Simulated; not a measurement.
# ClNi2Se2, PBE with spin-orbit coupling: a self-consistent calculation at fixed positions

Program: an electronic-structure code (development build), plane waves with its own PAW datasets. The cell is a known structure type with other elements put in, then strained and with its atoms displaced. It was generated, and needn't be a real material.

## Input

Lengths are in Å, energies in eV and positions fractional. Keys for the starting density, mixing and convergence are left out.

```yaml
crystal:
  lattice:
    - [-0.002373, 3.612105, 0.044975]
    - [3.711093, -0.002373, 0.066473]
    - [1.740318, 1.727707, -6.219378]
  atoms:
    - { symbol: Cl, position: [0.009041, 0.027156, 0.976704] }
    - { symbol: Ni, position: [0.811355, 0.229769, 0.526257] }
    - { symbol: Ni, position: [0.213344, 0.758664, 0.554957] }
    - { symbol: Se, position: [0.29474, 0.40102, 0.272186] }
    - { symbol: Se, position: [0.620632, 0.572434, 0.730439] }
kpoints:
  mp_grid: { grid: [5, 5, 3], shift: [0.5, 0.5, 0.5] }
magnetization:
  noncollinear: true
  spin_orbit: true
scf:
  occupations: { method: fermi_dirac }
hamiltonian:
  pseudopotentials: { kind: paw_fr }
  xc: pbe
basis:
  ecutwfc: 420
```

## Result

- Free energy: -23697.3251 eV per cell, -4739.4650 eV per atom (its zero depends on the PAW datasets)
- Energy extrapolated to zero smearing: -23697.2642 eV per cell
- Valence electrons: 75
- k-points at the start of the run: 38
- Spin: spinor wavefunctions, with every site's spin moment under 0.01 μB

Electrons near each atom are the smooth valence density's integral over a sphere (radii in Å: Cl 1.28, Ni 1.38, Se 1.40). The spheres may overlap, only waves up to 11 Å⁻¹ are summed, and the values aren't ionic charges.

| Atom | Electrons |
|---|---|
| Cl 1 | 6.14 |
| Ni 2 | 18.37 |
| Ni 3 | 18.17 |
| Se 4 | 15.05 |
| Se 5 | 15.58 |

Long-wave Fourier components of the smooth valence density, as its integral over the cell times exp(-iG·r), in electrons:

| h k l | d, Å | Re | Im |
|---|---|---|---|
| 0 0 1 | 6.271 | -30.0 | 9.28 |
| 0 1 0 | 3.592 | -13.5 | -2.34 |
| 0 1 1 | 3.522 | -10.1 | 0.33 |
| 1 0 0 | 3.493 | 1.20 | -4.10 |
| 1 0 1 | 3.448 | -19.4 | -2.22 |
| 0 0 2 | 3.135 | 5.92 | -11.9 |
| 0 1 -1 | 2.826 | 16.0 | 0.25 |
| 1 0 -1 | 2.767 | 11.0 | 2.70 |
| 0 1 2 | 2.726 | 28.6 | -1.48 |
| 1 0 2 | 2.700 | 19.8 | 2.49 |
| 1 -1 0 | 2.590 | -3.26 | 6.08 |
| 1 1 1 | 2.585 | -2.87 | 13.5 |
| 1 1 0 | 2.427 | 26.0 | -1.58 |
| 1 -1 1 | 2.400 | 29.8 | -6.54 |

This state isn't known to be the ground state.
